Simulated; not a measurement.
# PbC2O2F, r2SCAN: a self-consistent calculation at fixed positions

Program: an electronic-structure code (development build), plane waves with its own PAW datasets. The system is an isolated atom, molecule or cluster in a periodic box.

## Input

Lengths are in Å, energies in eV and positions fractional. Keys for the starting density, mixing and convergence are left out.

```yaml
crystal:
  lattice:
    - [14.433098, 0.0, 0.0]
    - [0.0, 13.373709, 0.0]
    - [0.0, 0.0, 14.832336]
  atoms:
    - { symbol: Pb, position: [0.591133742, 0.440516688, 0.468298073] }
    - { symbol: C, position: [0.44518311, 0.432099586, 0.469026255] }
    - { symbol: O, position: [0.374788507, 0.404477119, 0.468008544] }
    - { symbol: C, position: [0.611124908, 0.529598437, 0.570018891] }
    - { symbol: O, position: [0.625211493, 0.595522881, 0.63529958] }
    - { symbol: F, position: [0.61980107, 0.5063497, 0.36470042] }
kpoints:
  mp_grid: { grid: [1, 1, 1], shift: [0.0, 0.0, 0.0] }
magnetization:
  spin_polarized: false
scf:
  occupations: { method: gaussian, width: 0.054 }
  lower_state_search: "off"
hamiltonian:
  pseudopotentials: { kind: paw }
  xc: r2scan
total_charge: -1
basis:
  ecutwfc: 500
```

## Result

- Free energy: -14363.1659 eV per cell, -2393.8610 eV per atom (its zero depends on the PAW datasets)
- Energy extrapolated to zero smearing: -14363.1659 eV per cell
- Valence electrons: 42
- k-points at the start of the run: 1
- Spin: not polarised

Electrons near each atom are the smooth valence density's integral over a sphere (radii in Å: Pb 1.40, C 1.06, O 0.95, F 0.96). The spheres may overlap, only waves up to 11 Å⁻¹ are summed, and the values aren't ionic charges.

| Atom | Electrons |
|---|---|
| Pb 1 | 12.85 |
| C 2 | 5.24 |
| O 3 | 6.16 |
| C 4 | 4.23 |
| O 5 | 5.73 |
| F 6 | 6.85 |

Long-wave Fourier components of the smooth valence density, as its integral over the cell times exp(-iG·r), in electrons:

| h k l | d, Å | Re | Im |
|---|---|---|---|
| 0 0 1 | 14.832 | -35.5 | -3.72 |
| 1 0 0 | 14.433 | -32.1 | 13.7 |
| 0 1 0 | 13.374 | -37.2 | -5.48 |
| 1 0 1 | 10.344 | 27.1 | -6.88 |
| 1 0 -1 | 10.344 | 27.7 | -13.0 |
| 0 1 1 | 9.932 | 26.9 | 10.5 |
| 0 1 -1 | 9.932 | 36.0 | 2.47 |
| 1 1 0 | 9.810 | 25.1 | -8.12 |
| 1 -1 0 | 9.810 | 31.9 | -17.5 |
| 1 1 1 | 8.182 | -18.9 | -0.99 |
| 1 1 -1 | 8.182 | -24.9 | 9.08 |
| 1 -1 1 | 8.182 | -30.4 | 13.3 |
| 1 -1 -1 | 8.182 | -23.0 | 16.2 |
| 0 0 2 | 7.416 | 20.6 | 6.61 |

This state isn't known to be the ground state.
